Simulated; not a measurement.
# As4S8Na4, PBE: a self-consistent calculation at fixed positions

Program: an electronic-structure code (development build), plane waves with its own PAW datasets. The cell is strained, with displaced atoms. It was generated, and needn't be a real material.

## Input

Lengths are in Å, energies in eV and positions fractional. Keys for the starting density, mixing and convergence are left out.

```yaml
crystal:
  lattice:
    - [5.86227, 0.05561, 0.005982]
    - [0.107153, 11.300085, 0.185565]
    - [-0.281561, 0.088845, 5.677195]
  atoms:
    - { symbol: As, position: [0.455662, 0.137578, 0.786601] }
    - { symbol: As, position: [0.535443, 0.645313, 0.72294] }
    - { symbol: As, position: [0.53452, 0.862275, 0.222379] }
    - { symbol: As, position: [0.463626, 0.355967, 0.279239] }
    - { symbol: S, position: [0.527544, 0.158649, 0.381439] }
    - { symbol: S, position: [0.479332, 0.658587, 0.128573] }
    - { symbol: S, position: [0.477532, 0.838373, 0.62927] }
    - { symbol: S, position: [0.527192, 0.338448, 0.876006] }
    - { symbol: Na, position: [0.02299, 0.125915, 0.282526] }
    - { symbol: Na, position: [0.992659, 0.622435, 0.237173] }
    - { symbol: Na, position: [0.992747, 0.876438, 0.724231] }
    - { symbol: Na, position: [0.016043, 0.368367, 0.77818] }
    - { symbol: S, position: [0.092164, 0.371499, 0.266116] }
    - { symbol: S, position: [0.907103, 0.878904, 0.224811] }
    - { symbol: S, position: [0.912494, 0.6209, 0.72629] }
    - { symbol: S, position: [0.085491, 0.135497, 0.767475] }
kpoints:
  mp_grid: { grid: [3, 2, 3], shift: [0.5, 0.0, 0.0] }
magnetization:
  spin_polarized: false
scf:
  occupations: { method: fermi_dirac }
  lower_state_search: "off"
hamiltonian:
  pseudopotentials: { kind: paw }
  xc: pbe
basis:
  ecutwfc: 420
```

## Result

- Free energy: -32596.1904 eV per cell, -2037.2619 eV per atom (its zero depends on the PAW datasets)
- Energy extrapolated to zero smearing: -32596.1901 eV per cell
- Valence electrons: 144
- k-points at the start of the run: 10
- Spin: not polarised

Electrons near each atom are the smooth valence density's integral over a sphere (radii in Å: As 1.40, S 1.32, Na 1.40). The spheres may overlap, only waves up to 11 Å⁻¹ are summed, and the values aren't ionic charges.

| Atom | Electrons |
|---|---|
| As 1 | 14.06 |
| As 2 | 14.11 |
| As 3 | 14.01 |
| As 4 | 14.11 |
| S 5 | 5.34 |
| S 6 | 5.29 |
| S 7 | 5.38 |
| S 8 | 5.31 |
| Na 9 | 8.27 |
| Na 10 | 8.25 |
| Na 11 | 8.24 |
| Na 12 | 8.30 |
| S 13 | 5.40 |
| S 14 | 5.37 |
| S 15 | 5.35 |
| S 16 | 5.41 |

Long-wave Fourier components of the smooth valence density, as the integral over the cell of the density times exp(-iG·r), in electrons:

| h k l | d, Å | Re | Im |
|---|---|---|---|
| 0 1 0 | 11.294 | 0.94 | -0.92 |
| 1 0 0 | 5.854 | -21.3 | -1.65 |
| 0 0 1 | 5.675 | -0.23 | -0.01 |
| 0 2 0 | 5.647 | -19.3 | -0.11 |
| 1 1 0 | 5.242 | -16.7 | -1.40 |
| 1 -1 0 | 5.155 | 15.1 | 0.59 |
| 0 1 1 | 5.138 | -2.85 | -0.49 |
| 0 1 -1 | 5.006 | -2.09 | -0.94 |
| 1 0 -1 | 4.178 | -1.34 | -0.48 |
| 1 2 0 | 4.107 | 14.2 | 0.47 |
| 0 2 1 | 4.070 | 21.5 | -0.50 |
| 1 -2 0 | 4.023 | 15.6 | 0.84 |
| 1 0 1 | 3.979 | -1.02 | 0.17 |
| 0 2 -1 | 3.939 | -20.6 | 2.12 |

This state isn't known to be the ground state.
